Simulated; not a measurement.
# CrFe, PBE: a self-consistent calculation at fixed positions

Program: an electronic-structure code (development build), plane waves with its own PAW datasets. The cell is a known structure type with other elements put in, at an estimated volume, with no exact symmetry. It was generated, and needn't be a real material.

## Input

Lengths are in Å, energies in eV and positions fractional. Keys for the starting density, mixing and convergence are left out.

```yaml
crystal:
  lattice:
    - [2.52131001, 0.09162983, 0.04491611]
    - [0.06919243, 2.56240558, -0.03057474]
    - [0.09175519, -0.06335897, 3.99250835]
  atoms:
    - { symbol: Cr, position: [0.994207223, 0.953315105, 0.020847321], spin: 2.81, spin_axis: [0.0, 0.0, 1.0] }
    - { symbol: Fe, position: [0.508291188, 0.530386333, 0.526287643], spin: 3.75, spin_axis: [0.86603, 0.0, -0.5] }
kpoints:
  mp_grid: { grid: [7, 7, 5], shift: [0.5, 0.0, 0.5] }
magnetization:
  noncollinear: true
  spin_orbit: false
scf:
  occupations: { method: gaussian, width: 0.0384 }
hamiltonian:
  pseudopotentials: { kind: paw }
  xc: pbe
basis:
  ecutwfc: 420
```

## Result

The moments were held by a constraint that the input above leaves out: spin_locking {"lock_directions": true}.

- Free energy: -7857.6180 eV per cell, -3928.8090 eV per atom (its zero depends on the PAW datasets)
- Energy extrapolated to zero smearing: -7857.6170 eV per cell
- Valence electrons: 30
- k-points at the start of the run: 123
- Spin: spinor wavefunctions
- Total spin moment of the cell: about (1.6, 0.0, -0.7) μB

Electrons near each atom are the smooth valence density's integral over a sphere (radii in Å: Cr 1.40, Fe 1.40). The spheres may overlap, only waves up to 11 Å⁻¹ are summed, and the values aren't ionic charges. The spin moments are the program's own, under a smooth weight round each atom that overlaps its neighbours', so an atom can show some of a neighbour's spin and they needn't add up to the total.

| Atom | Electrons | Spin moment (x, y, z), μB |
|---|---|---|
| Cr 1 | 13.56 | 0.00, 0.00, 0.14 |
| Fe 2 | 15.82 | 1.52, 0.00, -0.88 |

Long-wave Fourier components of the smooth valence density, as its integral over the cell times exp(-iG·r), in electrons:

| h k l | d, Å | Re | Im |
|---|---|---|---|
| 0 0 1 | 3.989 | -2.00 | 0.72 |
| 0 1 0 | 2.557 | -2.16 | 4.39 |
| 1 0 0 | 2.516 | -1.99 | 0.83 |
| 0 1 -1 | 2.183 | 15.6 | 2.72 |
| 1 0 1 | 2.170 | 15.9 | -2.61 |
| 0 1 1 | 2.124 | 15.1 | -1.95 |
| 1 0 -1 | 2.089 | 15.3 | 2.11 |
| 0 0 2 | 1.994 | 14.2 | -4.39 |
| 1 1 0 | 1.854 | 13.1 | 0.08 |
| 1 -1 0 | 1.739 | 12.4 | -0.41 |
| 1 1 1 | 1.687 | -1.16 | 3.79 |
| 1 1 -1 | 1.675 | -2.14 | 2.85 |
| 1 -1 1 | 1.623 | -1.95 | -1.73 |
| 1 0 2 | 1.596 | -1.18 | 1.30 |
